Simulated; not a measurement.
# Sr2Ni2O4, PBE: a self-consistent calculation at fixed positions

Program: an electronic-structure code (development build), plane waves with its own PAW datasets. The cell is strained, with displaced atoms. It was generated, and needn't be a real material.

## Input

Lengths are in Å, energies in eV and positions fractional. Keys for the starting density, mixing and convergence are left out.

```yaml
crystal:
  lattice:
    - [3.618173, 0.006664, -0.071299]
    - [1.793862, -8.402784, -0.059624]
    - [0.077949, -0.011473, -3.947798]
  atoms:
    - { symbol: Sr, position: [0.338254, 0.331621, 0.75824] }
    - { symbol: Sr, position: [0.676307, 0.659359, 0.237018] }
    - { symbol: Ni, position: [0.06985, 0.879954, 0.786448] }
    - { symbol: Ni, position: [0.931059, 0.109095, 0.238393] }
    - { symbol: O, position: [0.951631, 0.111576, 0.748909] }
    - { symbol: O, position: [0.079421, 0.888843, 0.248116] }
    - { symbol: O, position: [0.172733, 0.631022, 0.743882] }
    - { symbol: O, position: [0.828089, 0.374841, 0.27137] }
kpoints:
  mp_grid: { grid: [5, 2, 5], shift: [0.5, 0.5, 0.5] }
magnetization:
  spin_polarized: false
scf:
  occupations: { method: fermi_dirac }
  lower_state_search: "off"
hamiltonian:
  pseudopotentials: { kind: paw }
  xc: pbe
basis:
  ecutwfc: 420
```

## Result

- Free energy: -21040.9984 eV per cell, -2630.1248 eV per atom (its zero depends on the PAW datasets)
- Energy extrapolated to zero smearing: -21040.8929 eV per cell
- Valence electrons: 80
- k-points at the start of the run: 25
- Spin: not polarised

Electrons near each atom are the smooth valence density's integral over a sphere (radii in Å: Sr 1.40, Ni 1.38, O 0.95). The spheres may overlap, only waves up to 11 Å⁻¹ are summed, and the values aren't ionic charges.

| Atom | Electrons |
|---|---|
| Sr 1 | 8.10 |
| Sr 2 | 8.12 |
| Ni 3 | 17.91 |
| Ni 4 | 17.88 |
| O 5 | 5.64 |
| O 6 | 5.67 |
| O 7 | 5.57 |
| O 8 | 5.57 |

Long-wave Fourier components of the smooth valence density, as its integral over the cell times exp(-iG·r), in electrons:

| h k l | d, Å | Re | Im |
|---|---|---|---|
| 0 1 0 | 8.406 | 17.5 | 0.76 |
| 0 2 0 | 4.203 | -0.67 | -0.06 |
| 0 0 1 | 3.945 | 4.47 | -0.30 |
| 0 1 1 | 3.580 | -6.65 | 1.60 |
| 0 1 -1 | 3.564 | 13.6 | 2.65 |
| 1 0 0 | 3.538 | 34.3 | -0.69 |
| 1 1 0 | 3.532 | 34.5 | -0.04 |
| 1 -1 0 | 3.044 | 15.6 | -1.63 |
| 1 2 0 | 3.033 | 20.5 | 0.89 |
| 0 2 1 | 2.885 | -16.2 | -1.03 |
| 0 2 -1 | 2.868 | 16.4 | 4.23 |
| 0 3 0 | 2.802 | -3.75 | -1.14 |
| 1 1 1 | 2.685 | -16.3 | 0.53 |
| 1 0 1 | 2.684 | 24.7 | -1.43 |

This state isn't known to be the ground state.
